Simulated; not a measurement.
# CoSe, r2SCAN: a self-consistent calculation at fixed positions

Program: an electronic-structure code (development build), plane waves with its own PAW datasets. The cell is a known structure type with other elements put in, at an estimated volume. It was generated, and needn't be a real material.

## Input

Lengths are in Å, energies in eV and positions fractional. Keys for the starting density, mixing and convergence are left out.

```yaml
crystal:
  lattice:
    - [0.0, 2.62230536, 2.62230536]
    - [2.62230536, 0.0, 2.62230536]
    - [2.62230536, 2.62230536, 0.0]
  atoms:
    - { symbol: Co, position: [0.0, 0.0, 0.0], spin: 3.0 }
    - { symbol: Se, position: [0.5, 0.5, 0.5] }
kpoints:
  mp_grid: { grid: [6, 6, 6], shift: [0.0, 0.0, 0.0] }
magnetization:
  spin_polarized: true
scf:
  occupations: { method: fermi_dirac, width: 0.0189 }
hamiltonian:
  pseudopotentials: { kind: paw }
  xc: r2scan
basis:
  ecutwfc: 500
```

## Result

- Free energy: -10609.7005 eV per cell, -5304.8502 eV per atom (its zero depends on the PAW datasets)
- Energy extrapolated to zero smearing: -10609.6995 eV per cell
- Valence electrons: 33
- k-points at the start of the run: 112 (the crystal's symmetry wasn't imposed)
- Spin: collinear
- Total spin moment of the cell: about 2.4 μB

Electrons near each atom are the smooth valence density's integral over a sphere (radii in Å: Co 1.39, Se 1.40). The spheres may overlap, only waves up to 11 Å⁻¹ are summed, and the values aren't ionic charges. The spin moments are the program's own, from other spheres that don't overlap.

| Atom | Electrons | Spin moment, μB |
|---|---|---|
| Co 1 | 16.23 | 2.31 |
| Se 2 | 15.24 | 0.06 |

Long-wave Fourier components of the smooth valence density, as the integral over the cell of the density times exp(-iG·r), in electrons:

| h k l | d, Å | Re | Im |
|---|---|---|---|
| 0 0 1 | 3.028 | 1.58 | 0.00 |
| 0 1 0 | 3.028 | 1.57 | 0.00 |
| 1 0 0 | 3.028 | 1.58 | 0.00 |
| 1 1 1 | 3.028 | 1.57 | 0.00 |
| 0 1 1 | 2.622 | 21.5 | 0.00 |
| 1 0 1 | 2.622 | 21.5 | 0.00 |
| 1 1 0 | 2.622 | 21.5 | 0.00 |
| 1 2 1 | 1.854 | 16.1 | 0.00 |
| 2 1 1 | 1.854 | 16.2 | 0.00 |
| 0 1 -1 | 1.854 | 16.2 | 0.00 |
| 1 0 -1 | 1.854 | 16.2 | 0.00 |
| 1 1 2 | 1.854 | 16.2 | 0.00 |
| 1 -1 0 | 1.854 | 16.2 | 0.00 |
| 1 1 -1 | 1.581 | 1.67 | 0.00 |

This state isn't known to be the ground state.
